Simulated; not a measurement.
# ScAg, HSE06 with spin-orbit coupling: a self-consistent calculation at fixed positions

Program: an electronic-structure code (development build), plane waves with its own PAW datasets. The cell is a crystal's, with a point defect. It was generated, and needn't be a real material.

## Input

Lengths are in Å, energies in eV and positions fractional. Keys for the starting density, mixing and convergence are left out.

```yaml
crystal:
  lattice:
    - [3.332012, 0.061969, -0.004543]
    - [0.061969, 3.472657, 0.051118]
    - [-0.004543, 0.051118, 3.452855]
  atoms:
    - { symbol: Sc, position: [0.382045, 0.451939, 0.532079] }
    - { symbol: Ag, position: [0.944554, 0.980969, 0.913536] }
kpoints:
  mp_grid: { grid: [3, 3, 3], shift: [0, 0, 0] }
magnetization:
  noncollinear: true
  spin_orbit: true
scf:
  occupations: { method: fermi_dirac }
hamiltonian:
  pseudopotentials: { kind: paw_fr }
  xc: hse06
basis:
  ecutwfc: 420
```

## Result

The hybrid ran on the mesh above. Its free energy and density were then corrected to a 5×5×5 mesh, by adding the change that a PBE run showed between the two meshes.

- Free energy: -9728.6988 eV per cell, -4864.3494 eV per atom (its zero depends on the PAW datasets)
- Valence electrons: 30
- k-points at the start of the run: 14
- Spin: spinor wavefunctions, with every site's spin moment under 0.01 μB

Electrons near each atom are the smooth valence density's integral over a sphere (radii in Å: Sc 1.40, Ag 1.40). The spheres may overlap, only waves up to 11 Å⁻¹ are summed, and the values aren't ionic charges.

| Atom | Electrons |
|---|---|
| Sc 1 | 9.48 |
| Ag 2 | 18.27 |

Long-wave Fourier components of the smooth valence density, as its integral over the cell times exp(-iG·r), in electrons:

| h k l | d, Å | Re | Im |
|---|---|---|---|
| 0 1 0 | 3.470 | 7.14 | -0.43 |
| 0 0 1 | 3.452 | 5.05 | 8.61 |
| 1 0 0 | 3.330 | 7.79 | 0.05 |
| 0 1 1 | 2.484 | 13.6 | 7.11 |
| 1 1 0 | 2.448 | 12.0 | 9.16 |
| 0 1 -1 | 2.412 | 13.9 | -1.85 |
| 1 0 -1 | 2.401 | 13.1 | 2.02 |
| 1 0 1 | 2.393 | 10.8 | 10.6 |
| 1 -1 0 | 2.360 | 14.4 | 4.42 |
| 1 1 1 | 2.014 | 1.66 | 3.97 |
| 1 1 -1 | 1.980 | 6.79 | -4.47 |
| 1 -1 -1 | 1.969 | 4.45 | -4.90 |
| 1 -1 1 | 1.928 | 1.84 | 4.55 |
| 0 2 0 | 1.735 | 9.14 | 3.40 |

This state isn't known to be the ground state.
